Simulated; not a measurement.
# Sn, BLYP: a self-consistent calculation at fixed positions

Program: an electronic-structure code (development build), plane waves with its own PAW datasets. The system is an isolated atom, molecule or cluster in a periodic box.

## Input

Lengths are in Å, energies in eV and positions fractional. Keys for the starting density, mixing and convergence are left out.

```yaml
crystal:
  lattice:
    - [11.831853, 0.0, 0.0]
    - [0.0, 8.512454, 0.0]
    - [0.0, 0.0, 11.999853]
  atoms:
    - { symbol: Sn, position: [0.106594, 0.78927, 0.142339] }
kpoints:
  mp_grid: { grid: [1, 1, 1], shift: [0.0, 0.0, 0.0] }
magnetization:
  spin_polarized: false
scf:
  occupations: { method: fermi_dirac, width: 0.0991 }
  lower_state_search: "off"
hamiltonian:
  pseudopotentials: { kind: paw }
  xc: blyp
basis:
  ecutwfc: 420
```

## Result

- Free energy: -6037.8378 eV per cell, -6037.8378 eV per atom (its zero depends on the PAW datasets)
- Energy extrapolated to zero smearing: -6037.6486 eV per cell
- Valence electrons: 14
- k-points at the start of the run: 1
- Spin: not polarised

Electrons near each atom are the smooth valence density's integral over a sphere (radii in Å: Sn 1.40). The spheres may overlap, only waves up to 11 Å⁻¹ are summed, and the values aren't ionic charges.

| Atom | Electrons |
|---|---|
| Sn 1 | 11.96 |

Long-wave Fourier components of the smooth valence density, as its integral over the cell times exp(-iG·r), in electrons:

| h k l | d, Å | Re | Im |
|---|---|---|---|
| 0 0 1 | 12.000 | 8.36 | -10.4 |
| 1 0 0 | 11.832 | 10.5 | -8.29 |
| 0 1 0 | 8.512 | 3.13 | 12.4 |
| 1 0 1 | 8.425 | 0.09 | -12.8 |
| 1 0 -1 | 8.425 | 12.5 | 2.84 |
| 0 1 1 | 6.943 | 11.2 | 5.12 |
| 0 1 -1 | 6.943 | -7.41 | 9.80 |
| 1 1 0 | 6.910 | 9.74 | 7.47 |
| 1 -1 0 | 6.910 | -5.04 | -11.2 |
| 0 0 2 | 6.000 | -2.55 | -11.5 |
| 1 1 1 | 5.988 | 11.5 | -2.80 |
| 1 1 -1 | 5.988 | 0.26 | 11.8 |
| 1 -1 1 | 5.988 | -11.4 | -2.96 |
| 1 -1 -1 | 5.988 | 5.36 | -10.5 |

This state isn't known to be the ground state.
